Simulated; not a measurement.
# Bi4MnS7, PBE: a self-consistent calculation at fixed positions

Program: an electronic-structure code (development build), plane waves with its own PAW datasets. The cell is strained, with displaced atoms. It was generated, and needn't be a real material.

## Input

Lengths are in Å, energies in eV and positions fractional. Keys for the starting density, mixing and convergence are left out.

```yaml
crystal:
  lattice:
    - [-0.041958, 3.960004, 0.19518]
    - [6.591243, -2.048256, -0.513287]
    - [3.802011, -0.594322, -11.611099]
  atoms:
    - { symbol: Bi, position: [0.135607, 0.251007, 0.04925] }
    - { symbol: Bi, position: [0.877475, 0.751538, 0.955113] }
    - { symbol: Bi, position: [0.34631, 0.628198, 0.358782] }
    - { symbol: Bi, position: [0.683468, 0.358577, 0.661787] }
    - { symbol: Mn, position: [0.011892, 0.041883, 0.499686] }
    - { symbol: S, position: [0.026515, 0.970073, 0.283264] }
    - { symbol: S, position: [0.003638, 0.023494, 0.703123] }
    - { symbol: S, position: [0.297468, 0.528608, 0.864079] }
    - { symbol: S, position: [0.73036, 0.476458, 0.132606] }
    - { symbol: S, position: [0.401483, 0.718028, 0.539445] }
    - { symbol: S, position: [0.671482, 0.311852, 0.447984] }
    - { symbol: S, position: [0.412457, 0.977096, 0.989939] }
kpoints:
  mp_grid: { grid: [5, 3, 2], shift: [0.5, 0.5, 0.5] }
magnetization:
  spin_polarized: false
scf:
  occupations: { method: fermi_dirac }
  lower_state_search: "off"
hamiltonian:
  pseudopotentials: { kind: paw }
  xc: pbe
basis:
  ecutwfc: 420
```

## Result

- Free energy: -59797.9563 eV per cell, -4983.1630 eV per atom (its zero depends on the PAW datasets)
- Energy extrapolated to zero smearing: -59797.8074 eV per cell
- Valence electrons: 117
- k-points at the start of the run: 15
- Spin: not polarised

Electrons near each atom are the smooth valence density's integral over a sphere (radii in Å: Bi 1.40, Mn 1.40, S 1.32). The spheres may overlap, only waves up to 11 Å⁻¹ are summed, and the values aren't ionic charges.

| Atom | Electrons |
|---|---|
| Bi 1 | 12.82 |
| Bi 2 | 13.05 |
| Bi 3 | 12.70 |
| Bi 4 | 12.58 |
| Mn 5 | 14.03 |
| S 6 | 5.19 |
| S 7 | 5.20 |
| S 8 | 5.41 |
| S 9 | 5.46 |
| S 10 | 5.27 |
| S 11 | 5.30 |
| S 12 | 5.44 |

Long-wave Fourier components of the smooth valence density, as its integral over the cell times exp(-iG·r), in electrons:

| h k l | d, Å | Re | Im |
|---|---|---|---|
| 0 0 1 | 11.308 | -4.30 | 0.54 |
| 0 1 1 | 6.474 | 0.87 | 4.08 |
| 0 1 0 | 6.114 | -1.21 | -2.81 |
| 0 0 2 | 5.654 | 28.6 | 1.08 |
| 0 1 2 | 5.226 | -14.0 | -1.64 |
| 0 1 -1 | 4.700 | -9.87 | 2.85 |
| 0 1 3 | 3.922 | -25.9 | 6.86 |
| 1 -1 -1 | 3.790 | -5.67 | -4.22 |
| 1 0 0 | 3.770 | 13.5 | -1.94 |
| 0 0 3 | 3.769 | 16.4 | -3.42 |
| 1 -1 0 | 3.740 | 19.3 | 0.90 |
| 1 0 1 | 3.600 | -6.17 | -1.68 |
| 1 0 -1 | 3.553 | 15.5 | -1.69 |
| 0 1 -2 | 3.548 | 32.7 | 1.30 |

This state isn't known to be the ground state.
